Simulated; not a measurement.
# NNa3, a composed functional: a self-consistent calculation at fixed positions

Program: an electronic-structure code (development build), plane waves with its own PAW datasets. The cell is disordered. It was generated, and needn't be a real material.

## Input

Lengths are in Å, energies in eV and positions fractional. Keys for the starting density, mixing and convergence are left out.

```yaml
crystal:
  lattice:
    - [5.208397, -0.436821, 0.121027]
    - [-1.444826, 4.879036, -0.053323]
    - [0.701786, 0.008412, 4.798156]
  atoms:
    - { symbol: "N", position: [0.173925, 0.169123, 0.248548] }
    - { symbol: Na, position: [0.960391, 0.141978, 0.779865] }
    - { symbol: Na, position: [0.043369, 0.631865, 0.321732] }
    - { symbol: Na, position: [0.570708, 0.517218, 0.90363] }
kpoints:
  mp_grid: { grid: [4, 4, 4], shift: [0.0, 0.5, 0.0] }
magnetization:
  spin_polarized: false
scf:
  occupations: { method: cold, width: 0.0443 }
  lower_state_search: "off"
hamiltonian:
  pseudopotentials: { kind: paw }
  xc: { exchange: r2scan, correlation: pbe }
basis:
  ecutwfc: 500
```

## Result

- Free energy: -4847.7356 eV per cell, -1211.9339 eV per atom (its zero depends on the PAW datasets)
- Energy extrapolated to zero smearing: -4847.7357 eV per cell
- Valence electrons: 32
- k-points at the start of the run: 32
- Spin: not polarised

Electrons near each atom are the smooth valence density's integral over a sphere (radii in Å: N 1.02, Na 1.40). The spheres may overlap, only waves up to 11 Å⁻¹ are summed, and the values aren't ionic charges.

| Atom | Electrons |
|---|---|
| N 1 | 4.39 |
| Na 2 | 8.24 |
| Na 3 | 8.23 |
| Na 4 | 8.19 |

Long-wave Fourier components of the smooth valence density, as its integral over the cell times exp(-iG·r), in electrons:

| h k l | d, Å | Re | Im |
|---|---|---|---|
| 1 0 0 | 4.808 | 10.1 | -1.13 |
| 0 0 1 | 4.781 | 4.40 | 0.16 |
| 0 1 0 | 4.741 | -5.61 | -3.65 |
| 1 -1 0 | 4.221 | 8.20 | 0.28 |
| 1 0 1 | 3.699 | -15.7 | -1.30 |
| 1 -1 1 | 3.390 | 0.26 | 8.96 |
| 0 1 1 | 3.386 | 3.36 | 0.08 |
| 0 1 -1 | 3.347 | -8.97 | -5.39 |
| 1 0 -1 | 3.148 | 1.43 | 7.95 |
| 1 -1 -1 | 2.978 | 16.1 | -7.19 |
| 1 1 0 | 2.894 | 6.06 | -4.18 |
| 1 1 1 | 2.598 | 14.8 | 6.23 |
| 2 -1 0 | 2.546 | -8.05 | 6.26 |
| 1 -2 0 | 2.516 | -6.29 | 15.2 |

This state isn't known to be the ground state.
